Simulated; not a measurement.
# Rb2Cl2O4, a composed functional: a self-consistent calculation at fixed positions

Program: an electronic-structure code (development build), plane waves with its own PAW datasets. The cell is a known structure type with other elements put in, at an estimated volume. It was generated, and needn't be a real material.

## Input

Lengths are in Å, energies in eV and positions fractional. Keys for the starting density, mixing and convergence are left out.

```yaml
crystal:
  lattice:
    - [3.152808, 3.27349, 0.0]
    - [3.152808, -3.27349, 0.0]
    - [0.0, 0.0, -7.568772]
  atoms:
    - { symbol: Rb, position: [0.0, 0.0, 0.0] }
    - { symbol: Rb, position: [0.0, 0.0, 0.5] }
    - { symbol: Cl, position: [0.46861, 0.53139, 0.75] }
    - { symbol: Cl, position: [0.53139, 0.46861, 0.25] }
    - { symbol: O, position: [0.1184, 0.469, 0.75] }
    - { symbol: O, position: [0.8816, 0.531, 0.25] }
    - { symbol: O, position: [0.469, 0.1184, 0.25] }
    - { symbol: O, position: [0.531, 0.8816, 0.75] }
kpoints:
  mp_grid: { grid: [2, 2, 1], shift: [0, 0, 0] }
magnetization:
  spin_polarized: false
scf:
  occupations: { method: fermi_dirac }
hamiltonian:
  pseudopotentials: { kind: paw }
  xc:
    exchange: pbe
    correlation: pbe
    exx: { coeff: 0.334, omega: 0.235 }
total_charge: 2
basis:
  ecutwfc: 420
```

## Result

The hybrid ran on the mesh above. Its free energy and density were then corrected to a 4×4×3 mesh, by adding the change that a PBE run showed between the two meshes.

- Free energy: -10970.6176 eV per cell, -1371.3272 eV per atom (its zero depends on the PAW datasets)
- Valence electrons: 54
- k-points at the start of the run: 3
- Spin: not polarised

Electrons near each atom are the smooth valence density's integral over a sphere (radii in Å: Rb 1.40, Cl 1.28, O 0.95). The spheres may overlap, only waves up to 11 Å⁻¹ are summed, and the values aren't ionic charges.

| Atom | Electrons |
|---|---|
| Rb 1 | 7.43 |
| Rb 2 | 7.43 |
| Cl 3 | 6.90 |
| Cl 4 | 6.90 |
| O 5 | 5.60 |
| O 6 | 5.60 |
| O 7 | 5.60 |
| O 8 | 5.60 |

Long-wave Fourier components of the smooth valence density, as its integral over the cell times exp(-iG·r), in electrons:

| h k l | d, Å | Re | Im |
|---|---|---|---|
| 0 1 0 | 4.542 | 0.56 | 0.00 |
| 1 0 0 | 4.542 | 0.56 | 0.00 |
| 0 1 1 | 3.894 | -6.49 | 0.00 |
| 0 1 -1 | 3.894 | 6.49 | 0.00 |
| 1 0 1 | 3.894 | 6.49 | 0.00 |
| 1 0 -1 | 3.894 | -6.49 | 0.00 |
| 0 0 2 | 3.784 | -17.2 | 0.00 |
| 1 -1 0 | 3.273 | 5.01 | 0.00 |
| 1 1 0 | 3.153 | 0.19 | 0.00 |
| 1 -1 1 | 3.005 | -16.5 | 0.00 |
| 1 -1 -1 | 3.005 | 16.5 | 0.00 |
| 0 1 2 | 2.907 | 15.9 | 0.00 |
| 0 1 -2 | 2.907 | 15.9 | 0.00 |
| 1 0 2 | 2.907 | 15.9 | 0.00 |

This state isn't known to be the ground state.
